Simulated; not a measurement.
# Si2CeAg2, PBE: a self-consistent calculation at fixed positions

Program: an electronic-structure code (development build), plane waves with its own PAW datasets. The cell is strained, with displaced atoms. It was generated, and needn't be a real material.

## Input

Lengths are in Å, energies in eV and positions fractional. Keys for the starting density, mixing and convergence are left out.

```yaml
crystal:
  lattice:
    - [-0.037816, 4.164479, 0.054593]
    - [4.25119, -0.037816, -0.067007]
    - [2.190623, 1.994946, -5.570128]
  atoms:
    - { symbol: Si, position: [0.372709, 0.318882, 0.234891] }
    - { symbol: Si, position: [0.588475, 0.60525, 0.785111] }
    - { symbol: Ce, position: [0.010998, 0.006047, 0.015305] }
    - { symbol: Ag, position: [0.75144, 0.264478, 0.507252] }
    - { symbol: Ag, position: [0.21359, 0.734613, 0.496002] }
kpoints:
  mp_grid: { grid: [5, 5, 3], shift: [0.5, 0.0, 0.5] }
magnetization:
  spin_polarized: false
scf:
  occupations: { method: fermi_dirac }
  lower_state_search: "off"
hamiltonian:
  pseudopotentials: { kind: paw }
  xc: pbe
basis:
  ecutwfc: 420
```

## Result

- Free energy: -23029.9299 eV per cell, -4605.9860 eV per atom (its zero depends on the PAW datasets)
- Energy extrapolated to zero smearing: -23029.8113 eV per cell
- Valence electrons: 58
- k-points at the start of the run: 38
- Spin: not polarised

Electrons near each atom are the smooth valence density's integral over a sphere (radii in Å: Si 1.40, Ce 1.40, Ag 1.40). The spheres may overlap, only waves up to 11 Å⁻¹ are summed, and the values aren't ionic charges.

| Atom | Electrons |
|---|---|
| Si 1 | 3.47 |
| Si 2 | 3.35 |
| Ce 3 | 9.30 |
| Ag 4 | 18.24 |
| Ag 5 | 18.28 |

Long-wave Fourier components of the smooth valence density, as the integral over the cell of the density times exp(-iG·r), in electrons:

| h k l | d, Å | Re | Im |
|---|---|---|---|
| 0 0 1 | 5.561 | -23.7 | -0.57 |
| 0 1 1 | 4.010 | 7.10 | -1.57 |
| 1 0 0 | 3.931 | 7.08 | -0.46 |
| 0 1 0 | 3.930 | 1.49 | -0.86 |
| 1 0 1 | 3.867 | -0.90 | -1.72 |
| 1 -1 0 | 3.000 | -18.6 | -3.10 |
| 1 1 1 | 2.948 | -17.9 | -2.76 |
| 0 1 2 | 2.837 | 0.61 | -0.83 |
| 1 0 -1 | 2.804 | 2.87 | 0.02 |
| 0 0 2 | 2.780 | 25.9 | -1.03 |
| 0 1 -1 | 2.752 | 6.27 | 0.56 |
| 1 0 2 | 2.735 | 8.93 | -0.60 |
| 1 -1 -1 | 2.685 | 27.2 | 2.93 |
| 1 1 2 | 2.608 | 25.2 | 1.09 |

This state isn't known to be the ground state. Spin polarisation was switched off, and a magnetic state may lie much lower.
